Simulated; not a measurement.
# Y2C2V2, a composed functional: a self-consistent calculation at fixed positions

Program: an electronic-structure code (development build), plane waves with its own PAW datasets. The cell is disordered. It was generated, and needn't be a real material.

## Input

Lengths are in Å, energies in eV and positions fractional. Keys for the starting density, mixing and convergence are left out.

```yaml
crystal:
  lattice:
    - [3.836233, 0.216903, -0.376246]
    - [-0.100623, 4.589064, 0.778564]
    - [0.865634, -0.383667, 4.97342]
  atoms:
    - { symbol: "Y", position: [0.391116, 0.497379, 0.166127] }
    - { symbol: "Y", position: [0.984701, 0.980291, 0.358336] }
    - { symbol: C, position: [0.868002, 0.463747, 0.422194] }
    - { symbol: C, position: [0.904382, 0.311766, 0.004188] }
    - { symbol: V, position: [0.270448, 0.334778, 0.68371] }
    - { symbol: V, position: [0.751703, 0.920317, 0.87259] }
kpoints:
  mp_grid: { grid: [5, 4, 4], shift: [0.5, 0.0, 0.5] }
magnetization:
  spin_polarized: false
scf:
  occupations: { method: fermi_dirac }
  lower_state_search: "off"
hamiltonian:
  pseudopotentials: { kind: paw }
  xc: { exchange: r2scan, correlation: pbesol }
total_charge: -1
basis:
  ecutwfc: 500
```

## Result

- Free energy: -14060.5885 eV per cell, -2343.4314 eV per atom (its zero depends on the PAW datasets)
- Energy extrapolated to zero smearing: -14060.5087 eV per cell
- Valence electrons: 57
- k-points at the start of the run: 40
- Spin: not polarised

Electrons near each atom are the smooth valence density's integral over a sphere (radii in Å: Y 1.40, C 1.06, V 1.40). The spheres may overlap, only waves up to 11 Å⁻¹ are summed, and the values aren't ionic charges.

| Atom | Electrons |
|---|---|
| Y 1 | 9.65 |
| Y 2 | 9.50 |
| C 3 | 3.83 |
| C 4 | 3.93 |
| V 5 | 12.49 |
| V 6 | 12.33 |

Long-wave Fourier components of the smooth valence density, as its integral over the cell times exp(-iG·r), in electrons:

| h k l | d, Å | Re | Im |
|---|---|---|---|
| 0 0 1 | 5.032 | 2.53 | 2.65 |
| 0 1 0 | 4.638 | -0.51 | -7.04 |
| 1 0 0 | 3.851 | 4.83 | 0.30 |
| 0 1 1 | 3.565 | 6.14 | 7.36 |
| 0 1 -1 | 3.275 | -2.16 | 0.32 |
| 1 0 1 | 3.165 | -4.61 | 4.80 |
| 1 1 0 | 2.980 | -2.03 | 12.5 |
| 1 0 -1 | 2.962 | -4.47 | 9.13 |
| 1 -1 0 | 2.946 | 16.9 | 13.7 |
| 1 1 1 | 2.695 | -6.29 | -10.8 |
| 1 -1 -1 | 2.544 | 4.02 | 3.73 |
| 1 -1 1 | 2.541 | -7.05 | 10.0 |
| 0 0 2 | 2.516 | -4.92 | 3.82 |
| 1 1 -1 | 2.451 | 6.48 | 15.8 |

This state isn't known to be the ground state.
